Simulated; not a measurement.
# Cr4F8, r2SCAN +U: a self-consistent calculation at fixed positions

Program: an electronic-structure code (development build), plane waves with its own PAW datasets. The cell matches entry 9009095 of the Crystallography Open Database, at 0.963 times its volume per atom.

## Input

Lengths are in Å, energies in eV and positions fractional. Keys for the starting density, mixing and convergence are left out.

```yaml
crystal:
  lattice:
    - [4.67300498, 4.65917952, 0.0]
    - [4.67300498, -4.65917952, 0.0]
    - [-0.39183325, 0.0, 3.43905318]
  atoms:
    - { symbol: Cr, position: [0.0, 0.0, 0.0], spin: 3.0 }
    - { symbol: Cr, position: [0.5, 0.5, 0.0], spin: 3.0 }
    - { symbol: Cr, position: [0.0, 0.5, 0.5], spin: 3.0 }
    - { symbol: Cr, position: [0.5, 0.0, 0.5], spin: 3.0 }
    - { symbol: F, position: [0.297, 0.0, 0.044] }
    - { symbol: F, position: [0.797, 0.5, 0.044] }
    - { symbol: F, position: [0.0, 0.203, 0.456] }
    - { symbol: F, position: [0.5, 0.703, 0.456] }
    - { symbol: F, position: [0.203, 0.5, 0.956] }
    - { symbol: F, position: [0.703, 0.0, 0.956] }
    - { symbol: F, position: [0.0, 0.797, 0.544] }
    - { symbol: F, position: [0.5, 0.297, 0.544] }
kpoints:
  mp_grid: { grid: [3, 3, 5], shift: [0.0, 0.0, 0.0] }
magnetization:
  spin_polarized: true
scf:
  occupations: { method: fermi_dirac, width: 0.0119 }
hamiltonian:
  pseudopotentials: { kind: paw }
  xc: r2scan
  hubbard:
    projectors: all-electron-ortho-atomic
    sites: [{ species: Cr, l: d, u_eff: 1.81 }]
basis:
  ecutwfc: 500
```

## Result

- Free energy: -20016.1148 eV per cell, -1668.0096 eV per atom (its zero depends on the PAW datasets)
- Energy extrapolated to zero smearing: -20016.1148 eV per cell
- Valence electrons: 112
- k-points at the start of the run: 16
- Spin: collinear
- Total spin moment of the cell: about 16.0 μB

Electrons near each atom are the smooth valence density's integral over a sphere (radii in Å: Cr 1.40, F 0.96). The spheres may overlap, only waves up to 11 Å⁻¹ are summed, and the values aren't ionic charges. The spin moments are the program's own, from other spheres that don't overlap.

| Atom | Electrons | Spin moment, μB |
|---|---|---|
| Cr 1 | 13.46 | 3.09 |
| Cr 2 | 13.46 | 3.09 |
| Cr 3 | 13.46 | 3.09 |
| Cr 4 | 13.46 | 3.09 |
| F 5 | 6.80 | 0.03 |
| F 6 | 6.80 | 0.03 |
| F 7 | 6.80 | 0.03 |
| F 8 | 6.80 | 0.03 |
| F 9 | 6.80 | 0.03 |
| F 10 | 6.80 | 0.03 |
| F 11 | 6.80 | 0.03 |
| F 12 | 6.80 | 0.03 |

Long-wave Fourier components of the smooth valence density, as its integral over the cell times exp(-iG·r), in electrons:

| h k l | d, Å | Re | Im |
|---|---|---|---|
| 0 2 0 | 3.289 | 43.2 | 0.00 |
| 2 0 0 | 3.289 | 43.2 | 0.00 |
| 1 1 -1 | 2.926 | 35.9 | 0.00 |
| 1 -1 1 | 2.767 | 23.8 | 0.00 |
| 1 -1 -1 | 2.767 | 23.8 | 0.00 |
| 1 1 1 | 2.625 | 12.4 | 0.00 |
| 0 2 -1 | 2.478 | 37.2 | 0.00 |
| 2 0 -1 | 2.478 | -37.2 | 0.00 |
| 2 -2 0 | 2.330 | 0.54 | 0.00 |
| 2 2 0 | 2.321 | 0.53 | 0.00 |
| 0 2 1 | 2.287 | 29.5 | 0.00 |
| 2 0 1 | 2.287 | -29.5 | 0.00 |
| 1 -3 0 | 2.082 | -18.0 | 0.00 |
| 3 -1 0 | 2.082 | 18.0 | 0.00 |

This state isn't known to be the ground state.
